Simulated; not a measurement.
# Li6Pb3Cd3, a composed functional: a self-consistent calculation at fixed positions

Program: an electronic-structure code (development build), plane waves with its own PAW datasets. The cell is a slab in vacuum. It was generated, and needn't be a real material.

## Input

Lengths are in Å, energies in eV and positions fractional. Keys for the starting density, mixing and convergence are left out.

```yaml
crystal:
  lattice:
    - [4.96535, 0.0, 0.0]
    - [-0.044201, -4.916132, 0.0]
    - [0.0, 0.0, 17.819479]
  atoms:
    - { symbol: Li, position: [0.581339, 0.858143, 0.176686] }
    - { symbol: Li, position: [0.064025, 0.467735, 0.358497] }
    - { symbol: Li, position: [0.574421, 0.979236, 0.552424] }
    - { symbol: Pb, position: [0.112654, 0.868948, 0.064362] }
    - { symbol: Pb, position: [0.611961, 0.477065, 0.263289] }
    - { symbol: Pb, position: [0.058611, 0.969507, 0.458101] }
    - { symbol: Cd, position: [0.085108, 0.356787, 0.144346] }
    - { symbol: Cd, position: [0.530329, 0.990751, 0.356896] }
    - { symbol: Cd, position: [0.064419, 0.501142, 0.536736] }
    - { symbol: Li, position: [0.650746, 0.420358, 0.044511] }
    - { symbol: Li, position: [0.114468, 0.887616, 0.236392] }
    - { symbol: Li, position: [0.4994, 0.407482, 0.429624] }
kpoints:
  mp_grid: { grid: [4, 4, 1], shift: [0.0, 0.0, 0.0] }
magnetization:
  spin_polarized: false
scf:
  occupations: { method: cold, width: 0.0939 }
  lower_state_search: "off"
hamiltonian:
  pseudopotentials: { kind: paw }
  xc: { exchange: r2scan, correlation: pbe }
basis:
  ecutwfc: 500
```

## Result

- Free energy: -61791.3451 eV per cell, -5149.2788 eV per atom (its zero depends on the PAW datasets)
- Energy extrapolated to zero smearing: -61791.3441 eV per cell
- Valence electrons: 120
- k-points at the start of the run: 10
- Spin: not polarised

Electrons near each atom are the smooth valence density's integral over a sphere (radii in Å: Li 1.40, Pb 1.40, Cd 1.40). The spheres may overlap, only waves up to 11 Å⁻¹ are summed, and the values aren't ionic charges.

| Atom | Electrons |
|---|---|
| Li 1 | 2.71 |
| Li 2 | 2.57 |
| Li 3 | 2.36 |
| Pb 4 | 12.06 |
| Pb 5 | 12.15 |
| Pb 6 | 12.16 |
| Cd 7 | 18.74 |
| Cd 8 | 18.76 |
| Cd 9 | 18.70 |
| Li 10 | 2.29 |
| Li 11 | 2.54 |
| Li 12 | 2.68 |

Long-wave Fourier components of the smooth valence density, as its integral over the cell times exp(-iG·r), in electrons:

| h k l | d, Å | Re | Im |
|---|---|---|---|
| 0 0 1 | 17.820 | -24.0 | -58.1 |
| 0 0 2 | 8.910 | 16.8 | -10.1 |
| 0 0 3 | 5.940 | -16.5 | -12.0 |
| 1 0 0 | 4.965 | 19.9 | -14.6 |
| 0 1 0 | 4.916 | -3.96 | -2.83 |
| 1 0 1 | 4.783 | 2.86 | 4.24 |
| 1 0 -1 | 4.783 | 3.99 | -9.04 |
| 0 1 1 | 4.739 | -8.67 | -5.22 |
| 0 1 -1 | 4.739 | 2.77 | 0.72 |
| 0 0 4 | 4.455 | -4.47 | -17.3 |
| 1 0 2 | 4.337 | 15.0 | -50.1 |
| 1 0 -2 | 4.337 | 44.9 | 19.1 |
| 0 1 2 | 4.304 | -1.36 | 33.5 |
| 0 1 -2 | 4.304 | 10.5 | -18.5 |

This state isn't known to be the ground state.
